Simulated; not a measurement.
# SePr, a composed functional: a self-consistent calculation at fixed positions

Program: an electronic-structure code (development build), plane waves with its own PAW datasets. The cell is a known structure type with other elements put in, at an estimated volume. It was generated, and needn't be a real material.

## Input

Lengths are in Å, energies in eV and positions fractional. Keys for the starting density, mixing and convergence are left out.

```yaml
crystal:
  lattice:
    - [0.0, 2.888727, 2.888727]
    - [2.888727, 0.0, 2.888727]
    - [2.888727, 2.888727, 0.0]
  atoms:
    - { symbol: Se, position: [0.5, 0.5, 0.5] }
    - { symbol: Pr, position: [0.0, 0.0, 0.0] }
kpoints:
  mp_grid: { grid: [5, 5, 5], shift: [0.0, 0.0, 0.0] }
magnetization:
  spin_polarized: false
scf:
  occupations: { method: fermi_dirac, width: 0.0147 }
  lower_state_search: standard
hamiltonian:
  pseudopotentials: { kind: paw }
  xc: { exchange: r2scan, correlation: pbe }
basis:
  ecutwfc: 500
```

## Result

- Free energy: -12428.2936 eV per cell, -6214.1468 eV per atom (its zero depends on the PAW datasets)
- Energy extrapolated to zero smearing: -12428.2874 eV per cell
- Valence electrons: 29
- k-points at the start of the run: 63 (the crystal's symmetry wasn't imposed)
- Spin: not polarised

Electrons near each atom are the smooth valence density's integral over a sphere (radii in Å: Se 1.40, Pr 1.40). The spheres may overlap, only waves up to 11 Å⁻¹ are summed, and the values aren't ionic charges.

| Atom | Electrons |
|---|---|
| Se 1 | 15.33 |
| Pr 2 | 10.45 |

Long-wave Fourier components of the smooth valence density, as its integral over the cell times exp(-iG·r), in electrons:

| h k l | d, Å | Re | Im |
|---|---|---|---|
| 0 1 0 | 3.336 | -5.25 | 0.00 |
| 1 0 0 | 3.336 | -5.25 | 0.00 |
| 0 0 1 | 3.336 | -5.25 | 0.00 |
| 1 1 1 | 3.336 | -5.25 | 0.00 |
| 0 1 1 | 2.889 | 15.9 | 0.00 |
| 1 0 1 | 2.889 | 15.9 | 0.00 |
| 1 1 0 | 2.889 | 15.9 | 0.00 |
| 1 -1 0 | 2.043 | 10.5 | 0.00 |
| 0 1 -1 | 2.043 | 10.5 | 0.00 |
| 1 0 -1 | 2.043 | 10.5 | 0.00 |
| 1 2 1 | 2.043 | 10.5 | 0.00 |
| 2 1 1 | 2.043 | 10.5 | 0.00 |
| 1 1 2 | 2.043 | 10.5 | 0.00 |
| 1 -1 1 | 1.742 | -5.24 | 0.00 |

This state isn't known to be the ground state.
